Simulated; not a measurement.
# Ni2Na2F6, a composed functional +U: a self-consistent calculation at fixed positions

Program: an electronic-structure code (development build), plane waves with its own PAW datasets. The cell is a slab in vacuum. It was generated, and needn't be a real material.

## Input

Lengths are in Å, energies in eV and positions fractional. Keys for the starting density, mixing and convergence are left out.

```yaml
crystal:
  lattice:
    - [5.169377, 0.0, 0.0]
    - [0.081589, -7.198924, 0.0]
    - [0.0, 0.0, 19.39491791]
  atoms:
    - { symbol: Ni, position: [0.062848, 0.968697, 0.49619646], spin: 2.0 }
    - { symbol: Ni, position: [0.037635, 0.51432, 0.5157129], spin: -2.0 }
    - { symbol: Na, position: [0.560908, 0.741644, 0.46485429], spin: 0.0 }
    - { symbol: Na, position: [0.594465, 0.239512, 0.54754346], spin: 0.0 }
    - { symbol: F, position: [0.91838, 0.734733, 0.51918714], spin: 0.0 }
    - { symbol: F, position: [0.213422, 0.292943, 0.48023419], spin: 0.0 }
    - { symbol: F, position: [0.414811, 0.953272, 0.55553015], spin: 0.0 }
    - { symbol: F, position: [0.810361, 0.44598, 0.43825914], spin: 0.0 }
    - { symbol: F, position: [0.814079, 0.068163, 0.45572876], spin: 0.0 }
    - { symbol: F, position: [0.406748, 0.576454, 0.56174086], spin: 0.0 }
kpoints:
  mp_grid: { grid: [4, 3, 1], shift: [0.5, 0.0, 0.0] }
magnetization:
  spin_polarized: true
scf:
  occupations: { method: cold, width: 0.0514 }
hamiltonian:
  pseudopotentials: { kind: paw }
  xc:
    exchange: { pbe: { weight: 1.0, kappa: 1.002, mu: 0.1931 } }
    correlation: pbesol
  hubbard:
    projectors: all-electron-ortho-atomic
    sites: [{ species: Ni, l: d, u_eff: 3.98 }]
efield:
  axis: 3
  dipole_correction: true
basis:
  ecutwfc: 420
```

## Result

- Free energy: -19489.1649 eV per cell, -1948.9165 eV per atom (its zero depends on the PAW datasets)
- Energy extrapolated to zero smearing: -19489.1649 eV per cell
- Valence electrons: 96
- k-points at the start of the run: 6
- Spin: collinear
- Total spin moment of the cell: about 0.0 μB

Electrons near each atom are the smooth valence density's integral over a sphere (radii in Å: Ni 1.38, Na 1.40, F 0.96). The spheres may overlap, only waves up to 11 Å⁻¹ are summed, and the values aren't ionic charges. The spin moments are the program's own, from other spheres that don't overlap.

| Atom | Electrons | Spin moment, μB |
|---|---|---|
| Ni 1 | 17.92 | 1.51 |
| Ni 2 | 17.94 | -1.54 |
| Na 3 | 8.31 | 0.00 |
| Na 4 | 8.23 | 0.00 |
| F 5 | 6.84 | -0.01 |
| F 6 | 6.66 | -0.03 |
| F 7 | 6.64 | 0.03 |
| F 8 | 6.65 | -0.08 |
| F 9 | 6.78 | 0.11 |
| F 10 | 6.64 | -0.04 |

Long-wave Fourier components of the smooth valence density, as the integral over the cell of the density times exp(-iG·r), in electrons:

| h k l | d, Å | Re | Im |
|---|---|---|---|
| 0 0 1 | 19.395 | -92.7 | 2.42 |
| 0 0 2 | 9.697 | 83.4 | -4.45 |
| 0 1 0 | 7.199 | -2.59 | 4.92 |
| 0 1 1 | 6.749 | 0.87 | -5.83 |
| 0 1 -1 | 6.749 | 3.46 | -4.08 |
| 0 0 3 | 6.465 | -69.6 | 5.78 |
| 0 1 2 | 5.780 | 1.26 | 6.94 |
| 0 1 -2 | 5.780 | -3.29 | 3.18 |
| 1 0 0 | 5.169 | 17.2 | -0.65 |
| 1 0 1 | 4.995 | -12.8 | -3.37 |
| 1 0 -1 | 4.995 | -22.9 | 5.47 |
| 0 0 4 | 4.849 | 53.4 | -6.27 |
| 0 1 3 | 4.810 | -3.28 | -8.36 |
| 0 1 -3 | 4.810 | 2.18 | -2.10 |

This state isn't known to be the ground state.
